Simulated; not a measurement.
# F3Mg2, PBE with spin-orbit coupling: a self-consistent calculation at fixed positions

Program: an electronic-structure code (development build), plane waves with its own PAW datasets. The cell is a crystal's, with a point defect. It was generated, and needn't be a real material.

## Input

Lengths are in Å, energies in eV and positions fractional. Keys for the starting density, mixing and convergence are left out.

```yaml
crystal:
  lattice:
    - [4.595848, 0.037653, 0.040423]
    - [0.037653, 4.774221, -0.003818]
    - [0.026712, -0.002523, 3.120612]
  atoms:
    - { symbol: F, position: [0.190882, 0.814705, 0.490528] }
    - { symbol: F, position: [0.727695, 0.70916, 0.02128] }
    - { symbol: F, position: [0.820356, 0.194876, 0.548175] }
    - { symbol: Mg, position: [0.002319, 0.017191, 0.022944] }
    - { symbol: Mg, position: [0.505314, 0.515508, 0.490999] }
kpoints:
  mp_grid: { grid: [4, 4, 6], shift: [0.0, 0.5, 0.0] }
magnetization:
  noncollinear: true
  spin_orbit: true
scf:
  occupations: { method: fermi_dirac }
hamiltonian:
  pseudopotentials: { kind: paw_fr }
  xc: pbe
basis:
  ecutwfc: 420
```

## Result

- Free energy: -6278.9334 eV per cell, -1255.7867 eV per atom (its zero depends on the PAW datasets)
- Energy extrapolated to zero smearing: -6278.9225 eV per cell
- Valence electrons: 41
- k-points at the start of the run: 48
- Spin: spinor wavefunctions, with every site's spin moment under 0.01 μB

Electrons near each atom are the smooth valence density's integral over a sphere (radii in Å: F 0.96, Mg 1.40). The spheres may overlap, only waves up to 11 Å⁻¹ are summed, and the values aren't ionic charges.

| Atom | Electrons |
|---|---|
| F 1 | 6.77 |
| F 2 | 6.76 |
| F 3 | 6.77 |
| Mg 4 | 9.77 |
| Mg 5 | 9.21 |

Long-wave Fourier components of the smooth valence density, as its integral over the cell times exp(-iG·r), in electrons:

| h k l | d, Å | Re | Im |
|---|---|---|---|
| 0 1 0 | 4.774 | 3.06 | 5.94 |
| 1 0 0 | 4.595 | 4.15 | 6.22 |
| 1 1 0 | 3.337 | 20.7 | -4.77 |
| 1 -1 0 | 3.284 | 12.2 | 0.52 |
| 0 0 1 | 3.120 | -5.48 | -0.85 |
| 0 1 -1 | 2.614 | 5.88 | 3.44 |
| 0 1 1 | 2.610 | 10.5 | 3.42 |
| 1 0 1 | 2.602 | 7.59 | 5.08 |
| 1 0 -1 | 2.561 | 9.50 | 4.90 |
| 0 2 0 | 2.387 | 1.46 | -4.49 |
| 2 0 0 | 2.297 | 1.83 | -1.38 |
| 1 1 1 | 2.292 | -13.5 | -0.68 |
| 1 -1 1 | 2.278 | 9.64 | -2.87 |
| 1 1 -1 | 2.267 | -12.8 | -1.48 |

This state isn't known to be the ground state.
